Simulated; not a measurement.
# BrF6Mg, Hartree-Fock: a self-consistent calculation at fixed positions

Program: an electronic-structure code (development build), plane waves with its own PAW datasets. The cell is a known structure type with other elements put in, then strained and with its atoms displaced. It was generated, and needn't be a real material.

## Input

Lengths are in Å, energies in eV and positions fractional. Keys for the starting density, mixing and convergence are left out.

```yaml
crystal:
  lattice:
    - [5.454583, -0.013219, 0.007624]
    - [-2.738739, 4.732206, -0.004039]
    - [0.014193, -3.15062, 4.683441]
  atoms:
    - { symbol: Br, position: [0.001005, 0.994947, 0.978641] }
    - { symbol: F, position: [0.247798, 0.918443, 0.749522] }
    - { symbol: F, position: [0.815886, 0.050683, 0.748972] }
    - { symbol: F, position: [0.672071, 0.54539, 0.787608] }
    - { symbol: F, position: [0.775618, 0.127275, 0.240977] }
    - { symbol: F, position: [0.140846, 0.883105, 0.233926] }
    - { symbol: F, position: [0.307939, 0.482374, 0.246877] }
    - { symbol: Mg, position: [0.505893, 0.99747, 0.493729] }
kpoints:
  mp_grid: { grid: [2, 3, 2], shift: [0, 0, 0] }
magnetization:
  spin_polarized: false
scf:
  occupations: { method: fermi_dirac, width: 0.1248 }
hamiltonian:
  pseudopotentials: { kind: paw }
  xc: hf
basis:
  ecutwfc: 420
```

## Result

The hybrid ran on the mesh above. Its free energy and density were then corrected to a 4×5×4 mesh, by adding the change that a PBE run showed between the two meshes.

- Free energy: -9444.4240 eV per cell, -1180.5530 eV per atom (its zero depends on the PAW datasets)
- Valence electrons: 59
- k-points at the start of the run: 8
- Spin: not polarised

Electrons near each atom are the smooth valence density's integral over a sphere (radii in Å: Br 1.40, F 0.96, Mg 1.40). The spheres may overlap, only waves up to 11 Å⁻¹ are summed, and the values aren't ionic charges.

| Atom | Electrons |
|---|---|
| Br 1 | 6.42 |
| F 2 | 6.82 |
| F 3 | 6.85 |
| F 4 | 6.81 |
| F 5 | 6.79 |
| F 6 | 6.81 |
| F 7 | 6.82 |
| Mg 8 | 9.10 |

Long-wave Fourier components of the smooth valence density, as its integral over the cell times exp(-iG·r), in electrons:

| h k l | d, Å | Re | Im |
|---|---|---|---|
| 0 0 1 | 4.683 | -1.50 | -0.15 |
| 1 -1 0 | 4.483 | -3.29 | 0.87 |
| 0 1 -1 | 4.479 | -1.19 | -2.49 |
| 1 0 0 | 4.473 | -1.55 | 0.61 |
| 1 -1 1 | 3.930 | 19.5 | 1.87 |
| 0 1 0 | 3.921 | 19.2 | 2.14 |
| 1 0 -1 | 3.910 | 19.8 | 2.93 |
| 1 0 1 | 2.820 | 0.58 | -1.43 |
| 0 1 -2 | 2.819 | 1.45 | 1.17 |
| 1 -1 -1 | 2.817 | 2.78 | -4.70 |
| 1 -2 1 | 2.734 | -5.32 | 1.83 |
| 2 -1 0 | 2.727 | -4.30 | -0.23 |
| 1 1 -1 | 2.722 | -3.28 | 2.01 |
| 1 -1 2 | 2.419 | -4.18 | 0.99 |

This state isn't known to be the ground state.
